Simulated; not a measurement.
# Cu3Eu, r2SCAN: a self-consistent calculation at fixed positions

Program: an electronic-structure code (development build), plane waves with its own PAW datasets. The system is an isolated atom, molecule or cluster in a periodic box.

## Input

Lengths are in Å, energies in eV and positions fractional. Keys for the starting density, mixing and convergence are left out.

```yaml
crystal:
  lattice:
    - [14.581302, 0.0, 0.0]
    - [0.0, 14.581302, 0.0]
    - [0.0, 0.0, 14.581302]
  atoms:
    - { symbol: Cu, position: [0.5, 0.5, 0.5], spin: 1 }
    - { symbol: Cu, position: [0.5, 0.5, 0.674049931], spin: 1 }
    - { symbol: Eu, position: [0.5, 0.363685547, 0.337111217], spin: 7 }
    - { symbol: Cu, position: [0.363685547, 0.363685547, 0.5], spin: 1 }
kpoints:
  mp_grid: { grid: [1, 1, 1], shift: [0.0, 0.0, 0.0] }
magnetization:
  spin_polarized: true
scf:
  occupations: { method: fermi_dirac }
hamiltonian:
  pseudopotentials: { kind: paw }
  xc: r2scan
basis:
  ecutwfc: 500
```

## Result

- Free energy: -28664.9962 eV per cell, -7166.2490 eV per atom (its zero depends on the PAW datasets)
- Energy extrapolated to zero smearing: -28664.9861 eV per cell
- Valence electrons: 74
- k-points at the start of the run: 1
- Spin: collinear
- Total spin moment of the cell: about 8.0 μB

Electrons near each atom are the smooth valence density's integral over a sphere (radii in Å: Cu 1.40, Eu 1.40). The spheres may overlap, only waves up to 11 Å⁻¹ are summed, and the values aren't ionic charges. The spin moments are the program's own, from other spheres that don't overlap.

| Atom | Electrons | Spin moment, μB |
|---|---|---|
| Cu 1 | 18.10 | 0.03 |
| Cu 2 | 18.06 | -0.03 |
| Eu 3 | 14.76 | 7.06 |
| Cu 4 | 18.06 | 0.08 |

Long-wave Fourier components of the smooth valence density, as its integral over the cell times exp(-iG·r), in electrons:

| h k l | d, Å | Re | Im |
|---|---|---|---|
| 0 0 1 | 14.581 | -54.9 | 3.05 |
| 0 1 0 | 14.581 | -60.6 | -26.4 |
| 1 0 0 | 14.581 | -66.2 | -14.3 |
| 0 1 1 | 10.310 | 34.7 | 12.5 |
| 0 1 -1 | 10.310 | 54.9 | 28.0 |
| 1 0 1 | 10.310 | 47.5 | 10.9 |
| 1 0 -1 | 10.310 | 47.7 | 17.3 |
| 1 1 0 | 10.310 | 44.7 | 30.2 |
| 1 -1 0 | 10.310 | 66.1 | -11.8 |
| 1 1 1 | 8.418 | -19.6 | -16.3 |
| 1 1 -1 | 8.418 | -39.2 | -32.1 |
| 1 -1 1 | 8.418 | -60.2 | 13.8 |
| 1 -1 -1 | 8.418 | -40.8 | -1.67 |
| 0 0 2 | 7.291 | 19.2 | -1.55 |

This state isn't known to be the ground state.
